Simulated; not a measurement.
# Th2O2S2, r2SCAN: a self-consistent calculation at fixed positions

Program: an electronic-structure code (development build), plane waves with its own PAW datasets. The cell is strained, with displaced atoms. It was generated, and needn't be a real material.

## Input

Lengths are in Å, energies in eV and positions fractional. Keys for the starting density, mixing and convergence are left out.

```yaml
crystal:
  lattice:
    - [3.898844, -0.000665, -0.000758]
    - [-0.000665, 3.895605, 0.001844]
    - [-0.001291, 0.00314, 6.641206]
  atoms:
    - { symbol: Th, position: [0.023818, 0.484148, 0.198764] }
    - { symbol: Th, position: [0.482101, 0.00317, 0.803018] }
    - { symbol: O, position: [0.985432, 0.994722, 0.973837] }
    - { symbol: O, position: [0.511994, 0.476062, 0.017343] }
    - { symbol: S, position: [0.981011, 0.537888, 0.637028] }
    - { symbol: S, position: [0.445874, 0.012866, 0.341178] }
kpoints:
  mp_grid: { grid: [5, 5, 3], shift: [0.5, 0.0, 0.5] }
magnetization:
  spin_polarized: false
scf:
  occupations: { method: fermi_dirac, width: 0.1191 }
  lower_state_search: "off"
hamiltonian:
  pseudopotentials: { kind: paw }
  xc: r2scan
basis:
  ecutwfc: 500
```

## Result

- Free energy: -29451.9412 eV per cell, -4908.6569 eV per atom (its zero depends on the PAW datasets)
- Energy extrapolated to zero smearing: -29451.9412 eV per cell
- Valence electrons: 48
- k-points at the start of the run: 38
- Spin: not polarised

Electrons near each atom are the smooth valence density's integral over a sphere (radii in Å: Th 1.40, O 0.95, S 1.32). The spheres may overlap, only waves up to 11 Å⁻¹ are summed, and the values aren't ionic charges.

| Atom | Electrons |
|---|---|
| Th 1 | 8.66 |
| Th 2 | 8.64 |
| O 3 | 5.85 |
| O 4 | 5.85 |
| S 5 | 5.52 |
| S 6 | 5.58 |

Long-wave Fourier components of the smooth valence density, as its integral over the cell times exp(-iG·r), in electrons:

| h k l | d, Å | Re | Im |
|---|---|---|---|
| 0 0 1 | 6.641 | 11.0 | -0.14 |
| 1 0 0 | 3.899 | 0.18 | -1.53 |
| 0 1 0 | 3.896 | 0.17 | -0.72 |
| 1 0 -1 | 3.363 | 0.89 | 3.29 |
| 1 0 1 | 3.362 | -2.00 | -1.80 |
| 0 1 1 | 3.362 | -0.90 | 4.05 |
| 0 1 -1 | 3.359 | 1.67 | -6.25 |
| 0 0 2 | 3.321 | 0.09 | 0.35 |
| 1 -1 0 | 2.756 | -2.07 | -2.13 |
| 1 1 0 | 2.755 | -2.38 | 0.39 |
| 1 -1 -1 | 2.546 | 7.71 | 0.00 |
| 1 1 1 | 2.545 | 8.22 | 1.26 |
| 1 -1 1 | 2.545 | 8.98 | 0.59 |
| 1 1 -1 | 2.545 | 8.81 | 0.51 |

This state isn't known to be the ground state.
